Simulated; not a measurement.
# DyTe, r2SCAN: a self-consistent calculation at fixed positions

Program: an electronic-structure code (development build), plane waves with its own PAW datasets. The cell matches entry 9008626 of the Crystallography Open Database, at 0.981 times its volume per atom.

## Input

Lengths are in Å, energies in eV and positions fractional. Keys for the starting density, mixing and convergence are left out.

```yaml
crystal:
  lattice:
    - [0.0, 3.026302, 3.026302]
    - [3.026302, 0.0, 3.026302]
    - [3.026302, 3.026302, 0.0]
  atoms:
    - { symbol: Dy, position: [0.0, 0.0, 0.0] }
    - { symbol: Te, position: [0.5, 0.5, 0.5] }
kpoints:
  mp_grid: { grid: [5, 5, 5], shift: [0.0, 0.0, 0.0] }
magnetization:
  spin_polarized: false
scf:
  occupations: { method: fermi_dirac, width: 0.0162 }
  lower_state_search: standard
hamiltonian:
  pseudopotentials: { kind: paw }
  xc: r2scan
basis:
  ecutwfc: 500
```

## Result

- Free energy: -17611.5880 eV per cell, -8805.7940 eV per atom (its zero depends on the PAW datasets)
- Energy extrapolated to zero smearing: -17611.5783 eV per cell
- Valence electrons: 36
- k-points at the start of the run: 63 (the crystal's symmetry wasn't imposed)
- Spin: not polarised

Electrons near each atom are the smooth valence density's integral over a sphere (radii in Å: Dy 1.40, Te 1.40). The spheres may overlap, only waves up to 11 Å⁻¹ are summed, and the values aren't ionic charges.

| Atom | Electrons |
|---|---|
| Dy 1 | 17.92 |
| Te 2 | 14.38 |

Long-wave Fourier components of the smooth valence density, as its integral over the cell times exp(-iG·r), in electrons:

| h k l | d, Å | Re | Im |
|---|---|---|---|
| 0 0 1 | 3.494 | 3.28 | 0.00 |
| 0 1 0 | 3.494 | 3.28 | 0.00 |
| 1 0 0 | 3.494 | 3.28 | 0.00 |
| 1 1 1 | 3.494 | 3.28 | 0.00 |
| 0 1 1 | 3.026 | 22.2 | 0.00 |
| 1 0 1 | 3.026 | 22.2 | 0.00 |
| 1 1 0 | 3.026 | 22.2 | 0.00 |
| 0 1 -1 | 2.140 | 15.9 | 0.00 |
| 1 0 -1 | 2.140 | 15.9 | 0.00 |
| 1 1 2 | 2.140 | 15.9 | 0.00 |
| 1 2 1 | 2.140 | 15.9 | 0.00 |
| 1 -1 0 | 2.140 | 15.9 | 0.00 |
| 2 1 1 | 2.140 | 15.9 | 0.00 |
| 0 1 2 | 1.825 | 2.54 | 0.00 |

This state isn't known to be the ground state.
